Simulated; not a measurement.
# YF2, PBE: a self-consistent calculation at fixed positions

Program: an electronic-structure code (development build), plane waves with its own PAW datasets. The system is an isolated atom, molecule or cluster in a periodic box.

## Input

Lengths are in Å, energies in eV and positions fractional. Keys for the starting density, mixing and convergence are left out.

```yaml
crystal:
  lattice:
    - [10.014915, 0.0, 0.0]
    - [0.0, 10.024857, 0.0]
    - [0.0, 0.0, 7.880835]
  atoms:
    - { symbol: "Y", position: [0.399086111, 0.378931192, 0.482021341] }
    - { symbol: F, position: [0.379307333, 0.621068808, 0.51587608] }
    - { symbol: F, position: [0.620692667, 0.453726655, 0.517978659] }
kpoints:
  mp_grid: { grid: [1, 1, 1], shift: [0.0, 0.0, 0.0] }
magnetization:
  spin_polarized: true
scf:
  occupations: { method: fermi_dirac }
hamiltonian:
  pseudopotentials: { kind: paw }
  xc: pbe
basis:
  ecutwfc: 420
```

## Result

- Free energy: -5464.5221 eV per cell, -1821.5074 eV per atom (its zero depends on the PAW datasets)
- Energy extrapolated to zero smearing: -5464.5190 eV per cell
- Valence electrons: 25
- k-points at the start of the run: 1
- Spin: collinear
- Total spin moment of the cell: about 1.0 μB

Electrons near each atom are the smooth valence density's integral over a sphere (radii in Å: Y 1.40, F 0.96). The spheres may overlap, only waves up to 11 Å⁻¹ are summed, and the values aren't ionic charges. The spin moments are the program's own, from other spheres that don't overlap.

| Atom | Electrons | Spin moment, μB |
|---|---|---|
| Y 1 | 8.56 | 0.15 |
| F 2 | 6.57 | -0.01 |
| F 3 | 6.58 | -0.01 |

Long-wave Fourier components of the smooth valence density, as its integral over the cell times exp(-iG·r), in electrons:

| h k l | d, Å | Re | Im |
|---|---|---|---|
| 0 1 0 | 10.025 | -19.0 | -3.48 |
| 1 0 0 | 10.015 | -18.1 | -5.55 |
| 0 0 1 | 7.881 | -22.9 | 0.54 |
| 1 1 0 | 7.085 | 14.9 | 5.35 |
| 1 -1 0 | 7.085 | 12.5 | -0.17 |
| 0 1 1 | 6.196 | 16.7 | 2.26 |
| 0 1 -1 | 6.196 | 18.4 | 3.40 |
| 1 0 1 | 6.193 | 16.0 | 4.54 |
| 1 0 -1 | 6.193 | 17.2 | 5.17 |
| 1 1 1 | 5.269 | -12.9 | -3.39 |
| 1 1 -1 | 5.269 | -15.3 | -5.73 |
| 1 -1 1 | 5.269 | -11.5 | -0.38 |
| 1 -1 -1 | 5.269 | -11.2 | 0.53 |
| 0 2 0 | 5.012 | 6.25 | 4.66 |

This state isn't known to be the ground state.
